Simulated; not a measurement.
# Er2O2Br2, PBEsol with spin-orbit coupling: a self-consistent calculation at fixed positions

Program: an electronic-structure code (development build), plane waves with its own PAW datasets. The cell is a known structure type with other elements put in, at an estimated volume. It was generated, and needn't be a real material.

## Input

Lengths are in Å, energies in eV and positions fractional. Keys for the starting density, mixing and convergence are left out.

```yaml
crystal:
  lattice:
    - [3.798523, 0.0, 0.0]
    - [0.0, 3.798523, 0.0]
    - [0.0, 0.0, 7.758706]
  atoms:
    - { symbol: Er, position: [0.0, 0.5, 0.145], spin: 3, spin_axis: [0.0, 0.0, 1.0] }
    - { symbol: Er, position: [0.5, 0.0, 0.855], spin: 3, spin_axis: [0.0, 0.0, 1.0] }
    - { symbol: O, position: [0.0, 0.0, 0.0] }
    - { symbol: O, position: [0.5, 0.5, 0.0] }
    - { symbol: Br, position: [0.0, 0.5, 0.66] }
    - { symbol: Br, position: [0.5, 0.0, 0.34] }
kpoints:
  mp_grid: { grid: [5, 5, 3], shift: [0.0, 0.0, 0.0] }
magnetization:
  noncollinear: true
  spin_orbit: true
scf:
  occupations: { method: fermi_dirac }
hamiltonian:
  pseudopotentials: { kind: paw_fr }
  xc: pbesol
basis:
  ecutwfc: 420
```

## Result

- Free energy: -30581.4628 eV per cell, -5096.9105 eV per atom (its zero depends on the PAW datasets)
- Energy extrapolated to zero smearing: -30581.4041 eV per cell
- Valence electrons: 70
- k-points at the start of the run: 75 (the crystal's symmetry wasn't imposed)
- Spin: spinor wavefunctions
- Total spin moment of the cell: about (0.0, 0.0, 5.3) μB

Electrons near each atom are the smooth valence density's integral over a sphere (radii in Å: Er 1.40, O 0.95, Br 1.40). The spheres may overlap, only waves up to 11 Å⁻¹ are summed, and the values aren't ionic charges. The spin moments are the program's own, under a smooth weight round each atom that overlaps its neighbours', so an atom can show some of a neighbour's spin and they needn't add up to the total.

| Atom | Electrons | Spin moment (x, y, z), μB |
|---|---|---|
| Er 1 | 20.06 | 0.00, 0.55, 2.45 |
| Er 2 | 20.06 | 0.00, -0.55, 2.45 |
| O 3 | 5.75 | 0.00, 0.00, 0.18 |
| O 4 | 5.75 | 0.00, 0.00, 0.18 |
| Br 5 | 6.12 | 0.00, 0.00, 0.02 |
| Br 6 | 6.12 | 0.00, 0.00, 0.02 |

Long-wave Fourier components of the smooth valence density, as its integral over the cell times exp(-iG·r), in electrons:

| h k l | d, Å | Re | Im |
|---|---|---|---|
| 0 0 1 | 7.759 | 29.8 | 0.00 |
| 0 0 2 | 3.879 | -1.41 | 0.00 |
| 0 1 1 | 3.412 | -0.01 | 18.5 |
| 0 1 -1 | 3.412 | 0.01 | -18.5 |
| 1 0 1 | 3.412 | 0.00 | -18.5 |
| 1 0 -1 | 3.412 | 0.00 | 18.5 |
| 0 1 2 | 2.714 | -0.01 | 30.3 |
| 0 1 -2 | 2.714 | 0.01 | -30.3 |
| 1 0 2 | 2.714 | 0.00 | -30.3 |
| 1 0 -2 | 2.714 | 0.00 | 30.3 |
| 1 1 0 | 2.686 | -22.8 | -0.01 |
| 1 -1 0 | 2.686 | -22.8 | 0.01 |
| 0 0 3 | 2.586 | -11.8 | 0.00 |
| 1 1 1 | 2.538 | -5.60 | -0.01 |

This state isn't known to be the ground state. An open f shell has many self-consistent states, and a run often ends in a higher one.
